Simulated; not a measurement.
# RePb6MgSr2, a composed functional: a self-consistent calculation at fixed positions

Program: an electronic-structure code (development build), plane waves with its own PAW datasets. The cell is a known structure type with other elements put in, at an estimated volume. It was generated, and needn't be a real material.

## Input

Lengths are in Å, energies in eV and positions fractional. Keys for the starting density, mixing and convergence are left out.

```yaml
crystal:
  lattice:
    - [0.0, 7.112883, 0.0]
    - [7.112883, 0.0, 0.0]
    - [3.556442, 3.556442, -5.05823]
  atoms:
    - { symbol: Re, position: [0.0, 0.0, 0.0] }
    - { symbol: Pb, position: [0.2466, 0.2466, 0.0] }
    - { symbol: Pb, position: [0.2466, 0.7534, 0.0] }
    - { symbol: Pb, position: [0.7534, 0.7534, 0.0] }
    - { symbol: Pb, position: [0.7534, 0.2466, 0.0] }
    - { symbol: Mg, position: [0.5, 0.5, 0.0] }
    - { symbol: Pb, position: [0.2471, 0.2471, 0.5058] }
    - { symbol: Pb, position: [0.7529, 0.7529, 0.4942] }
    - { symbol: Sr, position: [0.75, 0.25, 0.5] }
    - { symbol: Sr, position: [0.25, 0.75, 0.5] }
kpoints:
  mp_grid: { grid: [2, 2, 2], shift: [0, 0, 0] }
magnetization:
  spin_polarized: false
scf:
  occupations: { method: fermi_dirac }
hamiltonian:
  pseudopotentials: { kind: paw }
  xc: { preset: r2scan0, exx: 0.328 }
basis:
  ecutwfc: 500
```

## Result

The hybrid ran on the mesh above. Its free energy and density were then corrected to a 3×3×4 mesh, by adding the change that an r2SCAN run showed between the two meshes.

- Free energy: -91412.3484 eV per cell, -9141.2348 eV per atom (its zero depends on the PAW datasets)
- Valence electrons: 129
- k-points at the start of the run: 4
- Spin: not polarised

Electrons near each atom are the smooth valence density's integral over a sphere (radii in Å: Re 1.40, Pb 1.40, Mg 1.40, Sr 1.40). The spheres may overlap, only waves up to 11 Å⁻¹ are summed, and the values aren't ionic charges.

| Atom | Electrons |
|---|---|
| Re 1 | 14.40 |
| Pb 2 | 12.32 |
| Pb 3 | 12.32 |
| Pb 4 | 12.32 |
| Pb 5 | 12.32 |
| Mg 6 | 9.68 |
| Pb 7 | 12.31 |
| Pb 8 | 12.31 |
| Sr 9 | 8.00 |
| Sr 10 | 8.00 |

Long-wave Fourier components of the smooth valence density, as its integral over the cell times exp(-iG·r), in electrons:

| h k l | d, Å | Re | Im |
|---|---|---|---|
| 0 1 1 | 5.819 | 5.18 | 0.00 |
| 1 0 0 | 5.819 | 5.19 | 0.00 |
| 1 0 1 | 5.819 | 5.18 | 0.00 |
| 0 1 0 | 5.819 | 5.19 | 0.00 |
| 0 0 1 | 5.058 | 28.5 | 0.00 |
| 1 1 1 | 5.030 | 28.5 | 0.00 |
| 1 -1 0 | 5.030 | 28.5 | 0.00 |
| 1 1 2 | 3.567 | 10.8 | 0.00 |
| 1 -1 -1 | 3.567 | 10.8 | 0.00 |
| 1 1 0 | 3.567 | 10.8 | 0.00 |
| 1 -1 1 | 3.567 | 10.8 | 0.00 |
| 0 2 1 | 3.556 | 10.7 | 0.00 |
| 2 0 1 | 3.556 | 10.7 | 0.00 |
| 0 1 2 | 3.047 | 1.17 | 0.00 |

This state isn't known to be the ground state.
